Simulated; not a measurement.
# O7SrNb2Li2, r2SCAN: a self-consistent calculation at fixed positions

Program: an electronic-structure code (development build), plane waves with its own PAW datasets. The cell is strained, with displaced atoms. It was generated, and needn't be a real material.

## Input

Lengths are in Å, energies in eV and positions fractional. Keys for the starting density, mixing and convergence are left out.

```yaml
crystal:
  lattice:
    - [-2.74802, 2.641753, -0.055618]
    - [2.897571, -0.029484, 8.790813]
    - [2.830812, 2.724435, 0.011565]
  atoms:
    - { symbol: O, position: [0.285793, 0.578962, 0.691529] }
    - { symbol: O, position: [0.704004, 0.422242, 0.290411] }
    - { symbol: Sr, position: [0.013851, 0.00242, 0.958294] }
    - { symbol: O, position: [0.499056, 0.018047, 0.525875] }
    - { symbol: Nb, position: [0.396315, 0.778143, 0.625103] }
    - { symbol: Nb, position: [0.585342, 0.219995, 0.369136] }
    - { symbol: Li, position: [0.234093, 0.497622, 0.256562] }
    - { symbol: Li, position: [0.732817, 0.489919, 0.757297] }
    - { symbol: O, position: [0.091942, 0.214783, 0.340798] }
    - { symbol: O, position: [0.425021, 0.788471, 0.124439] }
    - { symbol: O, position: [0.86744, 0.774725, 0.629392] }
    - { symbol: O, position: [0.599242, 0.206733, 0.903861] }
kpoints:
  mp_grid: { grid: [5, 2, 5], shift: [0.5, 0.0, 0.5] }
magnetization:
  spin_polarized: false
scf:
  occupations: { method: fermi_dirac }
  lower_state_search: "off"
hamiltonian:
  pseudopotentials: { kind: paw }
  xc: r2scan
basis:
  ecutwfc: 500
```

## Result

- Free energy: -17086.5587 eV per cell, -1423.8799 eV per atom (its zero depends on the PAW datasets)
- Energy extrapolated to zero smearing: -17086.5587 eV per cell
- Valence electrons: 84
- k-points at the start of the run: 26
- Spin: not polarised

Electrons near each atom are the smooth valence density's integral over a sphere (radii in Å: O 0.95, Sr 1.40, Nb 1.40, Li 1.40). The spheres may overlap, only waves up to 11 Å⁻¹ are summed, and the values aren't ionic charges.

| Atom | Electrons |
|---|---|
| O 1 | 5.89 |
| O 2 | 5.90 |
| Sr 3 | 8.15 |
| O 4 | 5.98 |
| Nb 5 | 12.83 |
| Nb 6 | 13.28 |
| Li 7 | 3.29 |
| Li 8 | 3.24 |
| O 9 | 5.92 |
| O 10 | 5.85 |
| O 11 | 5.93 |
| O 12 | 5.89 |

Long-wave Fourier components of the smooth valence density, as the integral over the cell of the density times exp(-iG·r), in electrons:

| h k l | d, Å | Re | Im |
|---|---|---|---|
| 0 1 0 | 8.754 | 8.26 | -0.89 |
| 0 2 0 | 4.377 | -13.9 | -2.26 |
| 0 1 1 | 3.835 | -15.4 | 0.73 |
| 0 0 1 | 3.827 | -12.3 | 0.63 |
| 1 -1 0 | 3.743 | -12.4 | -0.34 |
| 1 0 0 | 3.699 | -16.2 | 0.31 |
| 0 2 1 | 3.265 | 11.2 | 4.13 |
| 0 1 -1 | 3.250 | 17.6 | -3.01 |
| 1 -2 0 | 3.232 | 15.3 | -1.51 |
| 1 1 0 | 3.148 | 10.3 | -0.38 |
| 0 3 0 | 2.918 | -13.5 | -3.02 |
| 1 -1 -1 | 2.788 | 8.47 | -0.34 |
| 1 0 1 | 2.682 | 8.19 | 1.02 |
| 1 -2 -1 | 2.676 | 0.73 | 0.92 |

This state isn't known to be the ground state.
